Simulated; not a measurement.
# Si4Ir, B3LYP5: a self-consistent calculation at fixed positions

Program: an electronic-structure code (development build), plane waves with its own PAW datasets. The system is an isolated atom, molecule or cluster in a periodic box.

## Input

Lengths are in Å, energies in eV and positions fractional. Keys for the starting density, mixing and convergence are left out.

```yaml
crystal:
  lattice:
    - [13.232414, 0.0, 0.0]
    - [0.0, 12.526039, 0.0]
    - [0.0, 0.0, 13.210554]
  atoms:
    - { symbol: Si, position: [0.475544245, 0.581167218, 0.363520975] }
    - { symbol: Si, position: [0.637079568, 0.383386429, 0.463988028] }
    - { symbol: Ir, position: [0.511325233, 0.496693364, 0.515353914], spin: 1 }
    - { symbol: Si, position: [0.362920432, 0.413809753, 0.567930467] }
    - { symbol: Si, position: [0.542975096, 0.616613571, 0.636479025] }
kpoints:
  mp_grid: { grid: [1, 1, 1], shift: [0, 0, 0] }
magnetization:
  spin_polarized: true
scf:
  occupations: { method: gaussian, width: 0.0224 }
hamiltonian:
  pseudopotentials: { kind: paw }
  xc: b3lyp5
basis:
  ecutwfc: 420
```

## Result

- Free energy: -14486.9935 eV per cell, -2897.3987 eV per atom (its zero depends on the PAW datasets)
- Valence electrons: 33
- k-points at the start of the run: 1
- Spin: collinear
- Total spin moment of the cell: about 1.0 μB

Electrons near each atom are the smooth valence density's integral over a sphere (radii in Å: Si 1.40, Ir 1.40). The spheres may overlap, only waves up to 11 Å⁻¹ are summed, and the values aren't ionic charges. The spin moments are the program's own, from other spheres that don't overlap.

| Atom | Electrons | Spin moment, μB |
|---|---|---|
| Si 1 | 2.91 | 0.06 |
| Si 2 | 2.95 | 0.08 |
| Ir 3 | 16.31 | -0.06 |
| Si 4 | 2.89 | 0.07 |
| Si 5 | 3.03 | 0.07 |

Long-wave Fourier components of the smooth valence density, as its integral over the cell times exp(-iG·r), in electrons:

| h k l | d, Å | Re | Im |
|---|---|---|---|
| 1 0 0 | 13.232 | -28.6 | 1.63 |
| 0 0 1 | 13.211 | -28.3 | 2.33 |
| 0 1 0 | 12.526 | -28.3 | -0.45 |
| 1 0 1 | 9.349 | 25.0 | -3.52 |
| 1 0 -1 | 9.349 | 24.1 | 0.34 |
| 1 1 0 | 9.097 | 25.0 | -1.99 |
| 1 -1 0 | 9.097 | 24.9 | -0.17 |
| 0 1 1 | 9.090 | 24.5 | -0.27 |
| 0 1 -1 | 9.090 | 24.9 | 3.47 |
| 1 1 1 | 7.492 | -22.2 | 0.86 |
| 1 1 -1 | 7.492 | -22.0 | 0.78 |
| 1 -1 1 | 7.492 | -22.2 | 4.47 |
| 1 -1 -1 | 7.492 | -21.1 | -1.64 |
| 2 0 0 | 6.616 | 19.5 | -2.84 |

This state isn't known to be the ground state.
